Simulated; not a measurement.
# ThCl6Cs2, PBE: a self-consistent calculation at fixed positions

Program: an electronic-structure code (development build), plane waves with its own PAW datasets. The cell matches entry 2310668 of the Crystallography Open Database, at 1.011 times its volume per atom.

## Input

Lengths are in Å, energies in eV and positions fractional. Keys for the starting density, mixing and convergence are left out.

```yaml
crystal:
  lattice:
    - [7.641136, 0.0, 0.0]
    - [-3.820568, 6.61742, 0.0]
    - [0.0, 0.0, 6.059519]
  atoms:
    - { symbol: Th, position: [0.0, 0.0, 0.0] }
    - { symbol: Cl, position: [0.178, 0.822, 0.256] }
    - { symbol: Cl, position: [0.178, 0.356, 0.256] }
    - { symbol: Cl, position: [0.644, 0.822, 0.256] }
    - { symbol: Cl, position: [0.822, 0.178, 0.744] }
    - { symbol: Cl, position: [0.356, 0.178, 0.744] }
    - { symbol: Cl, position: [0.822, 0.644, 0.744] }
    - { symbol: Cs, position: [0.3333, 0.6667, 0.75] }
    - { symbol: Cs, position: [0.6667, 0.3333, 0.25] }
kpoints:
  mp_grid: { grid: [3, 3, 3], shift: [0.0, 0.0, 0.5] }
magnetization:
  spin_polarized: false
scf:
  occupations: { method: fermi_dirac }
  lower_state_search: "off"
hamiltonian:
  pseudopotentials: { kind: paw }
  xc: pbe
basis:
  ecutwfc: 420
```

## Result

- Free energy: -31071.2763 eV per cell, -3452.3640 eV per atom (its zero depends on the PAW datasets)
- Energy extrapolated to zero smearing: -31071.2763 eV per cell
- Valence electrons: 72
- k-points at the start of the run: 10
- Spin: not polarised

Electrons near each atom are the smooth valence density's integral over a sphere (radii in Å: Th 1.40, Cl 1.28, Cs 1.40). The spheres may overlap, only waves up to 11 Å⁻¹ are summed, and the values aren't ionic charges.

| Atom | Electrons |
|---|---|
| Th 1 | 8.37 |
| Cl 2 | 6.20 |
| Cl 3 | 6.20 |
| Cl 4 | 6.20 |
| Cl 5 | 6.20 |
| Cl 6 | 6.20 |
| Cl 7 | 6.20 |
| Cs 8 | 6.68 |
| Cs 9 | 6.68 |

Long-wave Fourier components of the smooth valence density, as its integral over the cell times exp(-iG·r), in electrons:

| h k l | d, Å | Re | Im |
|---|---|---|---|
| 0 1 0 | 6.617 | 5.25 | 0.00 |
| 1 0 0 | 6.617 | 5.25 | 0.00 |
| 1 -1 0 | 6.617 | 5.24 | 0.00 |
| 0 0 1 | 6.059 | 7.18 | 0.00 |
| 0 1 1 | 4.469 | 7.98 | 0.00 |
| 0 1 -1 | 4.469 | 5.04 | 0.00 |
| 1 0 1 | 4.469 | 5.04 | 0.00 |
| 1 0 -1 | 4.469 | 7.98 | 0.00 |
| 1 -1 1 | 4.469 | 7.99 | 0.00 |
| 1 -1 -1 | 4.469 | 5.04 | 0.00 |
| 1 1 0 | 3.821 | 5.45 | 0.00 |
| 1 -2 0 | 3.821 | 5.45 | 0.00 |
| 2 -1 0 | 3.821 | 5.45 | 0.00 |
| 0 2 0 | 3.309 | -10.9 | 0.00 |

This state isn't known to be the ground state.
